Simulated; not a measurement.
# NLa, PBE: a self-consistent calculation at fixed positions

Program: an electronic-structure code (development build), plane waves with its own PAW datasets. The cell is strained, with displaced atoms. It was generated, and needn't be a real material.

## Input

Lengths are in Å, energies in eV and positions fractional. Keys for the starting density, mixing and convergence are left out.

```yaml
crystal:
  lattice:
    - [0.054326, 2.72193, 2.735243]
    - [2.738833, 0.05481, 2.734759]
    - [2.732568, 2.715181, 0.061075]
  atoms:
    - { symbol: "N", position: [0.547529, 0.480716, 0.497097] }
    - { symbol: La, position: [0.978474, 0.032223, 0.011326] }
kpoints:
  mp_grid: { grid: [6, 6, 6], shift: [0.5, 0.5, 0.0] }
magnetization:
  spin_polarized: false
scf:
  occupations: { method: cold, width: 0.0322 }
  lower_state_search: "off"
hamiltonian:
  pseudopotentials: { kind: paw }
  xc: pbe
basis:
  ecutwfc: 420
```

## Result

- Free energy: -6636.6294 eV per cell, -3318.3147 eV per atom (its zero depends on the PAW datasets)
- Energy extrapolated to zero smearing: -6636.6294 eV per cell
- Valence electrons: 16
- k-points at the start of the run: 108
- Spin: not polarised

Electrons near each atom are the smooth valence density's integral over a sphere (radii in Å: N 1.02, La 1.40). The spheres may overlap, only waves up to 11 Å⁻¹ are summed, and the values aren't ionic charges.

| Atom | Electrons |
|---|---|
| N 1 | 4.69 |
| La 2 | 8.23 |

Long-wave Fourier components of the smooth valence density, as its integral over the cell times exp(-iG·r), in electrons:

| h k l | d, Å | Re | Im |
|---|---|---|---|
| 1 1 1 | 3.185 | 0.74 | -0.02 |
| 1 0 0 | 3.101 | 0.77 | 1.66 |
| 0 1 0 | 3.100 | 0.59 | -1.31 |
| 0 0 1 | 3.090 | 0.63 | -0.37 |
| 0 1 1 | 2.708 | 6.40 | -0.43 |
| 1 1 0 | 2.703 | 6.50 | -0.80 |
| 1 0 1 | 2.690 | 6.36 | -0.69 |
| 1 2 1 | 1.935 | 3.00 | -0.48 |
| 2 1 1 | 1.929 | 2.86 | -0.81 |
| 1 1 2 | 1.925 | 2.97 | -0.51 |
| 1 0 -1 | 1.892 | 2.75 | -0.32 |
| 1 -1 0 | 1.892 | 2.65 | -0.35 |
| 0 1 -1 | 1.886 | 2.81 | 0.04 |
| 1 2 2 | 1.653 | -0.78 | -0.21 |

This state isn't known to be the ground state.
